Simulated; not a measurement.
# Al8Tb4Ge4Ni2, PBE: a self-consistent calculation at fixed positions

Program: an electronic-structure code (development build), plane waves with its own PAW datasets. The cell is a slab in vacuum. It was generated, and needn't be a real material.

## Input

Lengths are in Å, energies in eV and positions fractional. Keys for the starting density, mixing and convergence are left out.

```yaml
crystal:
  lattice:
    - [3.947264, 0.0, 0.0]
    - [-1.297008, 9.538639, 0.0]
    - [0.0, 0.0, 19.572774]
  atoms:
    - { symbol: Al, position: [0.419753, 0.900134, 0.068099] }
    - { symbol: Al, position: [0.440311, 0.9919, 0.265469] }
    - { symbol: Al, position: [0.90953, 0.953339, 0.168826] }
    - { symbol: Al, position: [0.894205, 0.040662, 0.370808] }
    - { symbol: Al, position: [0.559813, 0.149327, 0.029722] }
    - { symbol: Al, position: [0.520694, 0.238207, 0.235502] }
    - { symbol: Al, position: [0.100346, 0.191401, 0.143627] }
    - { symbol: Al, position: [0.090335, 0.313489, 0.338033] }
    - { symbol: Tb, position: [0.826789, 0.676836, 0.088217] }
    - { symbol: Tb, position: [0.865435, 0.81354, 0.298132] }
    - { symbol: Tb, position: [0.193203, 0.380094, 0.017967] }
    - { symbol: Tb, position: [0.131412, 0.511819, 0.214369] }
    - { symbol: Ge, position: [0.648374, 0.39028, 0.108253] }
    - { symbol: Ge, position: [0.650926, 0.489554, 0.328101] }
    - { symbol: Ge, position: [0.252626, 0.779186, 0.183447] }
    - { symbol: Ge, position: [0.334631, 0.892893, 0.378184] }
    - { symbol: Ni, position: [0.026587, 0.007948, 0.044696] }
    - { symbol: Ni, position: [0.961859, 0.121936, 0.25377] }
kpoints:
  mp_grid: { grid: [5, 2, 1], shift: [0.5, 0.0, 0.0] }
magnetization:
  spin_polarized: false
scf:
  occupations: { method: fermi_dirac }
  lower_state_search: "off"
hamiltonian:
  pseudopotentials: { kind: paw }
  xc: pbe
basis:
  ecutwfc: 420
```

## Result

- Free energy: -72913.1221 eV per cell, -4050.7290 eV per atom (its zero depends on the PAW datasets)
- Energy extrapolated to zero smearing: -72911.5184 eV per cell
- Valence electrons: 192
- k-points at the start of the run: 6
- Spin: not polarised

Electrons near each atom are the smooth valence density's integral over a sphere (radii in Å: Al 1.40, Tb 1.40, Ge 1.40, Ni 1.38). The spheres may overlap, only waves up to 11 Å⁻¹ are summed, and the values aren't ionic charges.

| Atom | Electrons |
|---|---|
| Al 1 | 2.69 |
| Al 2 | 2.82 |
| Al 3 | 2.63 |
| Al 4 | 2.35 |
| Al 5 | 2.24 |
| Al 6 | 2.49 |
| Al 7 | 2.40 |
| Al 8 | 2.10 |
| Tb 9 | 17.06 |
| Tb 10 | 17.33 |
| Tb 11 | 17.08 |
| Tb 12 | 17.01 |
| Ge 13 | 13.27 |
| Ge 14 | 12.88 |
| Ge 15 | 13.47 |
| Ge 16 | 13.33 |
| Ni 17 | 17.96 |
| Ni 18 | 18.46 |

Long-wave Fourier components of the smooth valence density, as its integral over the cell times exp(-iG·r), in electrons:

| h k l | d, Å | Re | Im |
|---|---|---|---|
| 0 0 1 | 19.573 | 54.8 | -131 |
| 0 0 2 | 9.786 | -25.5 | -27.4 |
| 0 1 0 | 9.539 | -1.18 | 13.1 |
| 0 1 1 | 8.575 | 3.95 | -10.6 |
| 0 1 -1 | 8.575 | -30.8 | -11.0 |
| 0 1 2 | 6.831 | -2.87 | 2.42 |
| 0 1 -2 | 6.831 | 1.98 | -31.5 |
| 0 0 3 | 6.524 | 34.8 | -11.9 |
| 0 1 3 | 5.385 | 19.9 | -5.79 |
| 0 1 -3 | 5.385 | 5.76 | -8.77 |
| 0 0 4 | 4.893 | 13.2 | -42.9 |
| 0 2 0 | 4.769 | 18.7 | 23.4 |
| 0 2 1 | 4.634 | 12.2 | -7.54 |
| 0 2 -1 | 4.634 | -4.49 | 9.98 |

This state isn't known to be the ground state.
